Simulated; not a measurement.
# La2Ni2O2As2, r2SCAN with spin-orbit coupling: a self-consistent calculation at fixed positions

Program: an electronic-structure code (development build), plane waves with its own PAW datasets. The cell is a known structure type with other elements put in, at an estimated volume. It was generated, and needn't be a real material.

## Input

Lengths are in Å, energies in eV and positions fractional. Keys for the starting density, mixing and convergence are left out.

```yaml
crystal:
  lattice:
    - [4.152984, 0.0, 0.0]
    - [0.0, 4.152984, 0.0]
    - [0.0, 0.0, 8.313974]
  atoms:
    - { symbol: La, position: [0.25, 0.25, 0.1531] }
    - { symbol: La, position: [0.75, 0.75, 0.8469] }
    - { symbol: Ni, position: [0.75, 0.25, 0.5], spin: 2, spin_axis: [0.0, 0.0, 1.0] }
    - { symbol: Ni, position: [0.25, 0.75, 0.5], spin: 2, spin_axis: [0.0, 0.0, 1.0] }
    - { symbol: O, position: [0.75, 0.25, 0.0] }
    - { symbol: O, position: [0.25, 0.75, 0.0] }
    - { symbol: As, position: [0.25, 0.25, 0.626] }
    - { symbol: As, position: [0.75, 0.75, 0.374] }
kpoints:
  mp_grid: { grid: [4, 4, 2], shift: [0.0, 0.0, 0.0] }
magnetization:
  noncollinear: true
  spin_orbit: true
scf:
  occupations: { method: fermi_dirac }
hamiltonian:
  pseudopotentials: { kind: paw_fr }
  xc: r2scan
basis:
  ecutwfc: 500
```

## Result

- Free energy: -35060.1826 eV per cell, -4382.5228 eV per atom (its zero depends on the PAW datasets)
- Energy extrapolated to zero smearing: -35060.1263 eV per cell
- Valence electrons: 100
- k-points at the start of the run: 12
- Spin: spinor wavefunctions, with every site's spin moment under 0.01 μB

Electrons near each atom are the smooth valence density's integral over a sphere (radii in Å: La 1.40, Ni 1.38, O 0.95, As 1.40). The spheres may overlap, only waves up to 11 Å⁻¹ are summed, and the values aren't ionic charges.

| Atom | Electrons |
|---|---|
| La 1 | 8.16 |
| La 2 | 8.16 |
| Ni 3 | 17.95 |
| Ni 4 | 17.95 |
| O 5 | 5.69 |
| O 6 | 5.69 |
| As 7 | 14.37 |
| As 8 | 14.37 |

Long-wave Fourier components of the smooth valence density, as its integral over the cell times exp(-iG·r), in electrons:

| h k l | d, Å | Re | Im |
|---|---|---|---|
| 0 0 1 | 8.314 | -31.9 | 0.00 |
| 0 0 2 | 4.157 | 36.9 | 0.00 |
| 0 1 1 | 3.715 | 7.32 | 0.00 |
| 0 1 -1 | 3.715 | -7.32 | 0.00 |
| 1 0 1 | 3.715 | 7.32 | 0.00 |
| 1 0 -1 | 3.715 | -7.32 | 0.00 |
| 0 1 2 | 2.938 | -27.1 | 0.00 |
| 0 1 -2 | 2.938 | 27.1 | 0.00 |
| 1 0 2 | 2.938 | -27.1 | 0.00 |
| 1 0 -2 | 2.938 | 27.1 | 0.00 |
| 1 1 0 | 2.937 | 8.47 | 0.00 |
| 1 -1 0 | 2.937 | -8.47 | 0.00 |
| 0 0 3 | 2.771 | -10.4 | 0.00 |
| 1 1 1 | 2.769 | -8.13 | 0.00 |

This state isn't known to be the ground state.
